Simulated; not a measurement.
# Er2Ge2O7, a composed functional: a self-consistent calculation at fixed positions

Program: an electronic-structure code (development build), plane waves with its own PAW datasets. The cell is a known structure type with other elements put in, then strained and with its atoms displaced. It was generated, and needn't be a real material.

## Input

Lengths are in Å, energies in eV and positions fractional. Keys for the starting density, mixing and convergence are left out.

```yaml
crystal:
  lattice:
    - [3.560595, 4.648205, 0.000981]
    - [3.559109, -4.647067, 0.002992]
    - [0.9976, 0.001197, -4.793924]
  atoms:
    - { symbol: Er, position: [0.704203, 0.325181, 0.523736] }
    - { symbol: Er, position: [0.327577, 0.700269, 0.461957] }
    - { symbol: Ge, position: [0.224524, 0.2352, 0.095735] }
    - { symbol: Ge, position: [0.813587, 0.840745, 0.869223] }
    - { symbol: O, position: [0.355991, 0.36781, 0.781057] }
    - { symbol: O, position: [0.638323, 0.641342, 0.215999] }
    - { symbol: O, position: [0.003996, 0.9657, 0.997284] }
    - { symbol: O, position: [0.377305, 0.068434, 0.280626] }
    - { symbol: O, position: [0.864932, 0.577311, 0.708223] }
    - { symbol: O, position: [0.587135, 0.905305, 0.66457] }
    - { symbol: O, position: [0.080194, 0.360904, 0.274242] }
kpoints:
  mp_grid: { grid: [3, 3, 4], shift: [0.5, 0.5, 0.5] }
magnetization:
  spin_polarized: false
scf:
  occupations: { method: fermi_dirac }
  lower_state_search: "off"
hamiltonian:
  pseudopotentials: { kind: paw }
  xc: { exchange: pbe, correlation: pbe }
basis:
  ecutwfc: 420
```

## Result

- Free energy: -36736.3065 eV per cell, -3339.6642 eV per atom (its zero depends on the PAW datasets)
- Energy extrapolated to zero smearing: -36735.6639 eV per cell
- Valence electrons: 114
- k-points at the start of the run: 18
- Spin: not polarised

Electrons near each atom are the smooth valence density's integral over a sphere (radii in Å: Er 1.40, Ge 1.40, O 0.95). The spheres may overlap, only waves up to 11 Å⁻¹ are summed, and the values aren't ionic charges.

| Atom | Electrons |
|---|---|
| Er 1 | 20.21 |
| Er 2 | 20.10 |
| Ge 3 | 16.11 |
| Ge 4 | 15.60 |
| O 5 | 5.86 |
| O 6 | 5.67 |
| O 7 | 6.16 |
| O 8 | 5.77 |
| O 9 | 5.76 |
| O 10 | 5.71 |
| O 11 | 5.99 |

Long-wave Fourier components of the smooth valence density, as its integral over the cell times exp(-iG·r), in electrons:

| h k l | d, Å | Re | Im |
|---|---|---|---|
| 1 0 0 | 5.578 | -9.39 | 0.84 |
| 0 1 0 | 5.576 | -7.54 | -0.18 |
| 0 0 1 | 4.795 | -16.4 | -0.42 |
| 1 -1 0 | 4.648 | 6.93 | 2.29 |
| 1 0 1 | 3.969 | -1.50 | -2.85 |
| 0 1 1 | 3.968 | 9.69 | -1.76 |
| 1 1 0 | 3.486 | -0.51 | -4.29 |
| 0 1 -1 | 3.375 | 27.5 | -4.40 |
| 1 0 -1 | 3.374 | 42.0 | -6.51 |
| 1 -1 1 | 3.338 | 49.0 | 1.91 |
| 1 -1 -1 | 3.336 | 40.7 | -2.91 |
| 1 1 1 | 3.139 | -48.7 | 11.1 |
| 2 -1 0 | 2.832 | 30.2 | -4.26 |
| 1 -2 0 | 2.831 | 27.3 | 2.27 |

This state isn't known to be the ground state.
